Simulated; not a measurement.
# YbMn2O2, PBE: a self-consistent calculation at fixed positions

Program: an electronic-structure code (development build), plane waves with its own PAW datasets. The cell is a known structure type with other elements put in, then strained and with its atoms displaced. It was generated, and needn't be a real material.

## Input

Lengths are in Å, energies in eV and positions fractional. Keys for the starting density, mixing and convergence are left out.

```yaml
crystal:
  lattice:
    - [-0.00826, 3.606011, -0.001169]
    - [3.607234, -0.00826, 0.008805]
    - [1.787929, 1.800409, -4.749927]
  atoms:
    - { symbol: Yb, position: [0.96901, 0.999669, 0.027708] }
    - { symbol: Mn, position: [0.751984, 0.222735, 0.517152] }
    - { symbol: Mn, position: [0.278065, 0.755488, 0.51418] }
    - { symbol: O, position: [0.384774, 0.384116, 0.219049] }
    - { symbol: O, position: [0.615775, 0.612008, 0.765036] }
kpoints:
  mp_grid: { grid: [5, 5, 4], shift: [0.0, 0.0, 0.0] }
magnetization:
  spin_polarized: false
scf:
  occupations: { method: fermi_dirac }
  lower_state_search: "off"
hamiltonian:
  pseudopotentials: { kind: paw }
  xc: pbe
basis:
  ecutwfc: 420
```

## Result

- Free energy: -22724.9604 eV per cell, -4544.9921 eV per atom (its zero depends on the PAW datasets)
- Energy extrapolated to zero smearing: -22724.8244 eV per cell
- Valence electrons: 66
- k-points at the start of the run: 51
- Spin: not polarised

Electrons near each atom are the smooth valence density's integral over a sphere (radii in Å: Yb 1.40, Mn 1.40, O 0.95). The spheres may overlap, only waves up to 11 Å⁻¹ are summed, and the values aren't ionic charges.

| Atom | Electrons |
|---|---|
| Yb 1 | 22.12 |
| Mn 2 | 14.71 |
| Mn 3 | 14.74 |
| O 4 | 5.51 |
| O 5 | 5.55 |

Long-wave Fourier components of the smooth valence density, as its integral over the cell times exp(-iG·r), in electrons:

| h k l | d, Å | Re | Im |
|---|---|---|---|
| 0 0 1 | 4.754 | -4.10 | -0.91 |
| 0 1 0 | 3.378 | 12.8 | 0.08 |
| 1 0 1 | 3.372 | 12.0 | -0.26 |
| 1 0 0 | 3.371 | 8.35 | 3.58 |
| 0 1 1 | 3.367 | 8.07 | -3.36 |
| 1 -1 0 | 2.556 | 4.02 | 5.79 |
| 1 1 1 | 2.544 | 4.45 | 3.11 |
| 0 1 -1 | 2.387 | 15.6 | 1.96 |
| 1 0 2 | 2.381 | 16.4 | -1.48 |
| 1 0 -1 | 2.380 | 18.5 | 4.78 |
| 0 0 2 | 2.377 | 23.4 | -8.92 |
| 0 1 2 | 2.375 | 18.4 | -4.49 |
| 1 -1 1 | 2.255 | 30.8 | -4.08 |
| 1 -1 -1 | 2.248 | 30.1 | 3.63 |

This state isn't known to be the ground state.
